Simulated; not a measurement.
# Er2Sb6, PBE +U: a self-consistent calculation at fixed positions

Program: an electronic-structure code (development build), plane waves with its own PAW datasets. The cell is a known structure type with other elements put in, at an estimated volume. It was generated, and needn't be a real material.

## Input

Lengths are in Å, energies in eV and positions fractional. Keys for the starting density, mixing and convergence are left out.

```yaml
crystal:
  lattice:
    - [4.65674718, 0.0, 0.0]
    - [0.0, 4.65674718, 0.0]
    - [0.0, 0.0, 9.31349435]
  atoms:
    - { symbol: Er, position: [0.0, 0.0, 0.0], spin: 3.0 }
    - { symbol: Er, position: [0.0, 0.0, 0.5], spin: 3.0 }
    - { symbol: Sb, position: [0.0, 0.5, 0.25] }
    - { symbol: Sb, position: [0.0, 0.5, 0.75] }
    - { symbol: Sb, position: [0.5, 0.0, 0.25] }
    - { symbol: Sb, position: [0.5, 0.0, 0.75] }
    - { symbol: Sb, position: [0.5, 0.5, 0.0] }
    - { symbol: Sb, position: [0.5, 0.5, 0.5] }
kpoints:
  mp_grid: { grid: [4, 4, 2], shift: [0.5, 0.5, 0.0] }
magnetization:
  spin_polarized: true
scf:
  occupations: { method: fermi_dirac }
hamiltonian:
  pseudopotentials: { kind: paw }
  xc: pbe
  hubbard:
    projectors: all-electron-ortho-atomic
    sites: [{ species: Er, l: f, u: 5.63, j: 0.94 }]
basis:
  ecutwfc: 420
```

## Result

- Free energy: -63084.9865 eV per cell, -7885.6233 eV per atom (its zero depends on the PAW datasets)
- Energy extrapolated to zero smearing: -63084.8840 eV per cell
- Valence electrons: 134
- k-points at the start of the run: 16 (the crystal's symmetry wasn't imposed)
- Spin: collinear
- Total spin moment of the cell: about 5.8 μB

Electrons near each atom are the smooth valence density's integral over a sphere (radii in Å: Er 1.40, Sb 1.40). The spheres may overlap, only waves up to 11 Å⁻¹ are summed, and the values aren't ionic charges. The spin moments are the program's own, from other spheres that don't overlap.

| Atom | Electrons | Spin moment, μB |
|---|---|---|
| Er 1 | 19.79 | 2.94 |
| Er 2 | 19.79 | 2.94 |
| Sb 3 | 13.09 | -0.01 |
| Sb 4 | 13.09 | -0.01 |
| Sb 5 | 13.09 | -0.01 |
| Sb 6 | 13.09 | -0.01 |
| Sb 7 | 13.10 | -0.01 |
| Sb 8 | 13.10 | -0.01 |

Long-wave Fourier components of the smooth valence density, as its integral over the cell times exp(-iG·r), in electrons:

| h k l | d, Å | Re | Im |
|---|---|---|---|
| 0 1 0 | 4.657 | 12.3 | 0.00 |
| 1 0 0 | 4.657 | 12.3 | 0.00 |
| 0 0 2 | 4.657 | 12.4 | 0.00 |
| 1 1 0 | 3.293 | 11.1 | 0.00 |
| 1 -1 0 | 3.293 | 11.1 | 0.00 |
| 0 1 2 | 3.293 | 11.1 | 0.00 |
| 0 1 -2 | 3.293 | 11.1 | 0.00 |
| 1 0 2 | 3.293 | 11.1 | 0.00 |
| 1 0 -2 | 3.293 | 11.1 | 0.00 |
| 1 1 2 | 2.689 | 74.7 | 0.00 |
| 1 1 -2 | 2.689 | 74.7 | 0.00 |
| 1 -1 2 | 2.689 | 74.7 | 0.00 |
| 1 -1 -2 | 2.689 | 74.7 | 0.00 |
| 0 2 0 | 2.328 | 65.2 | 0.00 |

This state isn't known to be the ground state. An open f shell has many self-consistent states, and a run often ends in a higher one.
